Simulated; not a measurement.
# K2Tm2S4, PBE: a self-consistent calculation at fixed positions

Program: an electronic-structure code (development build), plane waves with its own PAW datasets. The cell matches entry 2020015 of the Crystallography Open Database, at 0.977 times its volume per atom.

## Input

Lengths are in Å, energies in eV and positions fractional. Keys for the starting density, mixing and convergence are left out.

```yaml
crystal:
  lattice:
    - [1.97265465, 1.1389115, 7.22395151]
    - [-1.97265465, 1.1389115, 7.22395151]
    - [0.0, -4.55564599, 14.44790302]
  atoms:
    - { symbol: K, position: [0.0, 0.0, 0.0], spin: 0.0 }
    - { symbol: K, position: [0.0, 0.0, 0.5], spin: 0.0 }
    - { symbol: Tm, position: [0.5, 0.5, 0.25], spin: 2.0 }
    - { symbol: Tm, position: [0.5, 0.5, 0.75], spin: -2.0 }
    - { symbol: S, position: [0.23376, 0.23376, 0.11688], spin: 0.0 }
    - { symbol: S, position: [0.23376, 0.23376, 0.61688], spin: 0.0 }
    - { symbol: S, position: [0.76624, 0.76624, 0.38312], spin: 0.0 }
    - { symbol: S, position: [0.76624, 0.76624, 0.88312], spin: 0.0 }
kpoints:
  mp_grid: { grid: [5, 5, 3], shift: [0.0, 0.0, 0.0] }
magnetization:
  spin_polarized: true
scf:
  occupations: { method: fermi_dirac }
hamiltonian:
  pseudopotentials: { kind: paw }
  xc: pbe
basis:
  ecutwfc: 420
```

## Result

- Free energy: -32520.6020 eV per cell, -4065.0753 eV per atom (its zero depends on the PAW datasets)
- Energy extrapolated to zero smearing: -32520.4171 eV per cell
- Valence electrons: 88
- k-points at the start of the run: 38 (the crystal's symmetry wasn't imposed)
- Spin: collinear
- Total spin moment of the cell: about 0.0 μB

Electrons near each atom are the smooth valence density's integral over a sphere (radii in Å: K 1.40, Tm 1.40, S 1.32). The spheres may overlap, only waves up to 11 Å⁻¹ are summed, and the values aren't ionic charges. The spin moments are the program's own, from other spheres that don't overlap.

| Atom | Electrons | Spin moment, μB |
|---|---|---|
| K 1 | 7.89 | 0.00 |
| K 2 | 7.89 | 0.00 |
| Tm 3 | 20.81 | 1.69 |
| Tm 4 | 20.81 | -1.68 |
| S 5 | 5.40 | 0.03 |
| S 6 | 5.40 | -0.03 |
| S 7 | 5.40 | 0.03 |
| S 8 | 5.40 | -0.03 |

Long-wave Fourier components of the smooth valence density, as its integral over the cell times exp(-iG·r), in electrons:

| h k l | d, Å | Re | Im |
|---|---|---|---|
| 1 1 2 | 7.224 | -32.8 | 0.00 |
| 2 2 4 | 3.612 | 34.5 | 0.00 |
| 0 1 0 | 3.375 | -20.8 | 0.00 |
| 1 0 0 | 3.375 | -20.8 | 0.00 |
| 0 0 2 | 3.375 | -20.8 | 0.00 |
| 0 1 2 | 3.259 | 31.6 | 0.00 |
| 1 0 2 | 3.259 | 31.6 | 0.00 |
| 1 1 0 | 3.259 | 31.6 | 0.00 |
| 1 2 2 | 2.890 | 49.7 | 0.00 |
| 2 1 2 | 2.890 | 49.7 | 0.00 |
| 1 1 4 | 2.890 | 49.7 | 0.00 |
| 1 2 4 | 2.683 | -16.0 | 0.00 |
| 2 1 4 | 2.683 | -16.0 | 0.00 |
| 2 2 2 | 2.683 | -16.0 | 0.00 |

This state isn't known to be the ground state. An open f shell has many self-consistent states, and a run often ends in a higher one.
